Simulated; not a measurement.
# Cl2B6Pr4, PBE: a self-consistent calculation at fixed positions

Program: an electronic-structure code (development build), plane waves with its own PAW datasets. The cell is strained, with displaced atoms. It was generated, and needn't be a real material.

## Input

Lengths are in Å, energies in eV and positions fractional. Keys for the starting density, mixing and convergence are left out.

```yaml
crystal:
  lattice:
    - [3.9131, -0.00816, -0.02274]
    - [-1.963617, 3.42494, -0.000677]
    - [-0.08995, -0.055024, 15.364786]
  atoms:
    - { symbol: Cl, position: [0.061632, 0.058963, 0.495111] }
    - { symbol: Cl, position: [0.992143, 0.026505, 0.983335] }
    - { symbol: B, position: [0.685652, 0.820194, 0.25227] }
    - { symbol: B, position: [0.904799, 0.719023, 0.742711] }
    - { symbol: B, position: [0.174851, 0.860188, 0.238197] }
    - { symbol: B, position: [0.369326, 0.175363, 0.748546] }
    - { symbol: B, position: [0.181996, 0.302176, 0.229349] }
    - { symbol: B, position: [0.807844, 0.152936, 0.748428] }
    - { symbol: Pr, position: [0.745832, 0.318634, 0.383753] }
    - { symbol: Pr, position: [0.294662, 0.608923, 0.874432] }
    - { symbol: Pr, position: [0.689422, 0.381946, 0.127547] }
    - { symbol: Pr, position: [0.332488, 0.723776, 0.649858] }
kpoints:
  mp_grid: { grid: [5, 5, 2], shift: [0.5, 0.0, 0.5] }
magnetization:
  spin_polarized: false
scf:
  occupations: { method: fermi_dirac }
  lower_state_search: "off"
hamiltonian:
  pseudopotentials: { kind: paw }
  xc: pbe
basis:
  ecutwfc: 420
```

## Result

- Free energy: -30835.1100 eV per cell, -2569.5925 eV per atom (its zero depends on the PAW datasets)
- Energy extrapolated to zero smearing: -30834.3912 eV per cell
- Valence electrons: 84
- k-points at the start of the run: 25
- Spin: not polarised

Electrons near each atom are the smooth valence density's integral over a sphere (radii in Å: Cl 1.28, B 1.15, Pr 1.40). The spheres may overlap, only waves up to 11 Å⁻¹ are summed, and the values aren't ionic charges.

| Atom | Electrons |
|---|---|
| Cl 1 | 6.31 |
| Cl 2 | 6.32 |
| B 3 | 2.79 |
| B 4 | 3.05 |
| B 5 | 2.90 |
| B 6 | 3.07 |
| B 7 | 2.91 |
| B 8 | 3.01 |
| Pr 9 | 10.49 |
| Pr 10 | 10.57 |
| Pr 11 | 10.63 |
| Pr 12 | 10.89 |

Long-wave Fourier components of the smooth valence density, as its integral over the cell times exp(-iG·r), in electrons:

| h k l | d, Å | Re | Im |
|---|---|---|---|
| 0 0 1 | 15.364 | 1.17 | 2.21 |
| 0 0 2 | 7.682 | -6.53 | 0.78 |
| 0 0 3 | 5.121 | -0.39 | -3.61 |
| 0 0 4 | 3.841 | -8.94 | 11.1 |
| 0 1 0 | 3.421 | -3.43 | -1.91 |
| 1 -1 0 | 3.403 | -6.07 | 1.13 |
| 1 0 0 | 3.390 | 1.66 | -0.94 |
| 0 1 -1 | 3.344 | 8.77 | -0.33 |
| 0 1 1 | 3.334 | -16.8 | 2.34 |
| 1 -1 -1 | 3.327 | 15.2 | 2.16 |
| 1 0 -1 | 3.320 | -15.4 | 1.22 |
| 1 -1 1 | 3.318 | -7.52 | -0.77 |
| 1 0 1 | 3.301 | 14.2 | -2.09 |
| 0 1 -2 | 3.133 | 1.61 | -3.53 |

This state isn't known to be the ground state.
